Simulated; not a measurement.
# O, a composed functional: a self-consistent calculation at fixed positions

Program: an electronic-structure code (development build), plane waves with its own PAW datasets. The system is an isolated atom, molecule or cluster in a periodic box.

## Input

Lengths are in Å, energies in eV and positions fractional. Keys for the starting density, mixing and convergence are left out.

```yaml
crystal:
  lattice:
    - [10.359439, 0.0, 0.0]
    - [0.0, 11.147282, 0.0]
    - [0.0, 0.0, 10.652085]
  atoms:
    - { symbol: O, position: [0.915314, 0.451353, 0.937031] }
kpoints:
  mp_grid: { grid: [1, 1, 1], shift: [0.0, 0.0, 0.0] }
magnetization:
  spin_polarized: false
scf:
  occupations: { method: gaussian, width: 0.1302 }
  lower_state_search: "off"
hamiltonian:
  pseudopotentials: { kind: paw }
  xc:
    exchange: { pbe: { weight: 1.0, kappa: 0.833, mu: 0.1532 } }
    correlation: pbe
basis:
  ecutwfc: 420
```

## Result

- Free energy: -554.7721 eV per cell, -554.7721 eV per atom (its zero depends on the PAW datasets)
- Energy extrapolated to zero smearing: -554.6717 eV per cell
- Valence electrons: 6
- k-points at the start of the run: 1
- Spin: not polarised

Electrons near each atom are the smooth valence density's integral over a sphere (radii in Å: O 0.95). The spheres may overlap, only waves up to 11 Å⁻¹ are summed, and the values aren't ionic charges.

| Atom | Electrons |
|---|---|
| O 1 | 5.00 |

Long-wave Fourier components of the smooth valence density, as its integral over the cell times exp(-iG·r), in electrons:

| h k l | d, Å | Re | Im |
|---|---|---|---|
| 0 1 0 | 11.147 | -5.56 | -1.75 |
| 0 0 1 | 10.652 | 5.36 | 2.24 |
| 1 0 0 | 10.359 | 5.00 | 2.94 |
| 0 1 1 | 7.701 | -4.32 | -3.65 |
| 0 1 -1 | 7.701 | -5.63 | 0.51 |
| 1 1 0 | 7.588 | -3.77 | -4.19 |
| 1 -1 0 | 7.588 | -5.50 | -1.27 |
| 1 0 1 | 7.426 | 3.38 | 4.50 |
| 1 0 -1 | 7.426 | 5.57 | 0.77 |
| 1 1 1 | 6.181 | -1.81 | -5.17 |
| 1 1 -1 | 6.181 | -4.95 | -2.34 |
| 1 -1 1 | 6.181 | -4.45 | -3.19 |
| 1 -1 -1 | 6.181 | -5.39 | 0.92 |
| 0 2 0 | 5.574 | 4.39 | 3.08 |

This state isn't known to be the ground state.
